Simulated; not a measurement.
# LuClCH3, a composed functional: a self-consistent calculation at fixed positions

Program: an electronic-structure code (development build), plane waves with its own PAW datasets. The system is an isolated atom, molecule or cluster in a periodic box.

## Input

Lengths are in Å, energies in eV and positions fractional. Keys for the starting density, mixing and convergence are left out.

```yaml
crystal:
  lattice:
    - [13.852307, 0.0, 0.0]
    - [0.0, 13.416973, 0.0]
    - [0.0, 0.0, 13.769465]
  atoms:
    - { symbol: Lu, position: [0.448338348, 0.594281183, 0.482244164] }
    - { symbol: Cl, position: [0.627286695, 0.61519345, 0.374955696] }
    - { symbol: C, position: [0.435726184, 0.422136788, 0.54565697] }
    - { symbol: H, position: [0.49913214, 0.38480655, 0.524343435] }
    - { symbol: H, position: [0.427283879, 0.429146255, 0.625044304] }
    - { symbol: H, position: [0.372713305, 0.388370664, 0.51727468] }
kpoints:
  mp_grid: { grid: [1, 1, 1], shift: [0.0, 0.0, 0.0] }
magnetization:
  spin_polarized: true
scf:
  occupations: { method: fermi_dirac }
hamiltonian:
  pseudopotentials: { kind: paw }
  xc: { exchange: r2scan, correlation: pbe }
basis:
  ecutwfc: 500
```

## Result

- Free energy: -16124.9824 eV per cell, -2687.4971 eV per atom (its zero depends on the PAW datasets)
- Energy extrapolated to zero smearing: -16124.9823 eV per cell
- Valence electrons: 39
- k-points at the start of the run: 1
- Spin: collinear
- Total spin moment of the cell: about 1.0 μB

Electrons near each atom are the smooth valence density's integral over a sphere (radii in Å: Lu 1.40, Cl 1.28, C 1.06, H 0.66). The spheres may overlap, only waves up to 11 Å⁻¹ are summed, and the values aren't ionic charges. The spin moments are the program's own, from other spheres that don't overlap.

| Atom | Electrons | Spin moment, μB |
|---|---|---|
| Lu 1 | 22.57 | 0.15 |
| Cl 2 | 6.16 | 0.01 |
| C 3 | 4.45 | 0.01 |
| H 4 | 0.92 | 0.00 |
| H 5 | 0.86 | 0.00 |
| H 6 | 0.91 | 0.00 |

Long-wave Fourier components of the smooth valence density, as its integral over the cell times exp(-iG·r), in electrons:

| h k l | d, Å | Re | Im |
|---|---|---|---|
| 1 0 0 | 13.852 | -33.9 | -5.19 |
| 0 0 1 | 13.770 | -35.3 | -5.63 |
| 0 1 0 | 13.417 | -31.1 | 14.4 |
| 1 0 1 | 9.766 | 34.6 | 10.4 |
| 1 0 -1 | 9.766 | 27.6 | 2.36 |
| 1 1 0 | 9.637 | 26.7 | -7.63 |
| 1 -1 0 | 9.637 | 27.7 | 17.1 |
| 0 1 1 | 9.609 | 34.0 | -8.82 |
| 0 1 -1 | 9.609 | 22.6 | -16.9 |
| 1 1 1 | 7.896 | -32.6 | 4.26 |
| 1 1 -1 | 7.896 | -18.7 | 7.21 |
| 1 -1 1 | 7.896 | -22.7 | -21.1 |
| 1 -1 -1 | 7.896 | -26.4 | -12.5 |
| 2 0 0 | 6.926 | 21.8 | 11.5 |

This state isn't known to be the ground state.
